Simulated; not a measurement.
# La3Os2O10, PBE: a self-consistent calculation at fixed positions

Program: an electronic-structure code (development build), plane waves with its own PAW datasets. The cell is strained, with displaced atoms. It was generated, and needn't be a real material.

## Input

Lengths are in Å, energies in eV and positions fractional. Keys for the starting density, mixing and convergence are left out.

```yaml
crystal:
  lattice:
    - [3.868359, 3.9162, -0.013488]
    - [3.872277, -3.920093, -0.032011]
    - [2.998326, -0.016083, -6.167453]
  atoms:
    - { symbol: La, position: [0.506986, 0.493663, 0.007467] }
    - { symbol: La, position: [0.241906, 0.75087, 0.509632] }
    - { symbol: La, position: [0.768186, 0.238778, 0.498265] }
    - { symbol: Os, position: [0.136775, 0.118979, 0.823665] }
    - { symbol: Os, position: [0.882252, 0.874308, 0.15855] }
    - { symbol: O, position: [0.850591, 0.864429, 0.891027] }
    - { symbol: O, position: [0.143424, 0.127258, 0.103702] }
    - { symbol: O, position: [0.380669, 0.91522, 0.778431] }
    - { symbol: O, position: [0.107151, 0.617283, 0.211849] }
    - { symbol: O, position: [0.61934, 0.098586, 0.20218] }
    - { symbol: O, position: [0.907541, 0.395178, 0.793328] }
    - { symbol: O, position: [0.404413, 0.39215, 0.71233] }
    - { symbol: O, position: [0.588537, 0.587032, 0.289691] }
    - { symbol: O, position: [0.181327, 0.18129, 0.510609] }
    - { symbol: O, position: [0.82824, 0.829386, 0.465272] }
kpoints:
  mp_grid: { grid: [4, 4, 3], shift: [0.5, 0.5, 0.5] }
magnetization:
  spin_polarized: false
scf:
  occupations: { method: fermi_dirac }
  lower_state_search: "off"
hamiltonian:
  pseudopotentials: { kind: paw }
  xc: pbe
basis:
  ecutwfc: 420
```

## Result

- Free energy: -47202.3643 eV per cell, -3146.8243 eV per atom (its zero depends on the PAW datasets)
- Energy extrapolated to zero smearing: -47202.2910 eV per cell
- Valence electrons: 125
- k-points at the start of the run: 24
- Spin: not polarised

Electrons near each atom are the smooth valence density's integral over a sphere (radii in Å: La 1.40, Os 1.40, O 0.95). The spheres may overlap, only waves up to 11 Å⁻¹ are summed, and the values aren't ionic charges.

| Atom | Electrons |
|---|---|
| La 1 | 8.27 |
| La 2 | 8.28 |
| La 3 | 8.29 |
| Os 4 | 16.40 |
| Os 5 | 16.21 |
| O 6 | 5.80 |
| O 7 | 5.82 |
| O 8 | 5.82 |
| O 9 | 5.72 |
| O 10 | 5.71 |
| O 11 | 5.70 |
| O 12 | 5.82 |
| O 13 | 5.76 |
| O 14 | 5.73 |
| O 15 | 5.74 |

Long-wave Fourier components of the smooth valence density, as its integral over the cell times exp(-iG·r), in electrons:

| h k l | d, Å | Re | Im |
|---|---|---|---|
| 0 0 1 | 6.150 | 5.52 | 0.16 |
| 1 0 0 | 5.199 | 14.7 | -1.36 |
| 0 1 0 | 5.193 | 15.5 | -0.56 |
| 0 1 1 | 4.845 | 22.1 | 1.87 |
| 1 0 1 | 4.828 | 21.9 | 1.20 |
| 1 -1 0 | 3.918 | 26.4 | -2.37 |
| 1 1 1 | 3.835 | 20.7 | -1.64 |
| 1 1 0 | 3.471 | 6.74 | 0.89 |
| 1 0 -1 | 3.451 | -11.5 | 1.33 |
| 0 1 -1 | 3.441 | -10.3 | -0.35 |
| 1 -1 -1 | 3.312 | 13.3 | -1.16 |
| 1 -1 1 | 3.297 | 15.8 | -2.27 |
| 0 1 2 | 3.147 | 1.77 | -0.44 |
| 1 0 2 | 3.136 | 0.80 | 2.58 |

This state isn't known to be the ground state.
